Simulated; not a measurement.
# SrHfO3, a composed functional: a self-consistent calculation at fixed positions

Program: an electronic-structure code (development build), plane waves with its own PAW datasets. The cell is a known structure type with other elements put in, at an estimated volume, with no exact symmetry. It was generated, and needn't be a real material.

## Input

Lengths are in Å, energies in eV and positions fractional. Keys for the starting density, mixing and convergence are left out.

```yaml
crystal:
  lattice:
    - [4.08423211, 0.00405301, 0.07253851]
    - [0.00405301, 4.09995258, -0.03968958]
    - [0.07253851, -0.03968958, 4.08265622]
  atoms:
    - { symbol: Sr, position: [0.9776, 0.022712, 0.93113] }
    - { symbol: Hf, position: [0.535847, 0.470028, 0.475122] }
    - { symbol: O, position: [0.484202, 0.480482, 0.013756] }
    - { symbol: O, position: [0.031447, 0.499963, 0.500935] }
    - { symbol: O, position: [0.469314, 0.01722, 0.51267] }
kpoints:
  mp_grid: { grid: [5, 5, 5], shift: [0.5, 0.5, 0.5] }
magnetization:
  spin_polarized: false
scf:
  occupations: { method: fermi_dirac, width: 0.0174 }
  lower_state_search: "off"
hamiltonian:
  pseudopotentials: { kind: paw }
  xc: { exchange: { pbe: 0.74, slater: 0.26 }, correlation: pbe }
basis:
  ecutwfc: 420
```

## Result

- Free energy: -20838.0206 eV per cell, -4167.6041 eV per atom (its zero depends on the PAW datasets)
- Energy extrapolated to zero smearing: -20838.0206 eV per cell
- Valence electrons: 54
- k-points at the start of the run: 63
- Spin: not polarised

Electrons near each atom are the smooth valence density's integral over a sphere (radii in Å: Sr 1.40, Hf 1.40, O 0.95). The spheres may overlap, only waves up to 11 Å⁻¹ are summed, and the values aren't ionic charges.

| Atom | Electrons |
|---|---|
| Sr 1 | 8.03 |
| Hf 2 | 24.93 |
| O 3 | 5.77 |
| O 4 | 5.75 |
| O 5 | 5.78 |

Long-wave Fourier components of the smooth valence density, as the integral over the cell of the density times exp(-iG·r), in electrons:

| h k l | d, Å | Re | Im |
|---|---|---|---|
| 0 1 0 | 4.099 | -19.1 | -5.95 |
| 1 0 0 | 4.082 | -18.9 | 2.86 |
| 0 0 1 | 4.080 | -19.7 | -0.54 |
| 1 0 1 | 2.939 | 16.5 | 2.65 |
| 0 1 -1 | 2.920 | 16.5 | -2.68 |
| 1 1 0 | 2.896 | 17.0 | 0.84 |
| 1 -1 0 | 2.889 | 15.6 | -6.17 |
| 0 1 1 | 2.864 | 15.7 | 7.62 |
| 1 0 -1 | 2.836 | 15.3 | -6.31 |
| 1 -1 1 | 2.402 | -0.49 | 5.62 |
| 1 1 1 | 2.375 | -0.33 | -0.59 |
| 1 1 -1 | 2.349 | -0.38 | 2.45 |
| 1 -1 -1 | 2.316 | 1.73 | 8.15 |
| 0 2 0 | 2.050 | 23.3 | 3.99 |

This state isn't known to be the ground state.
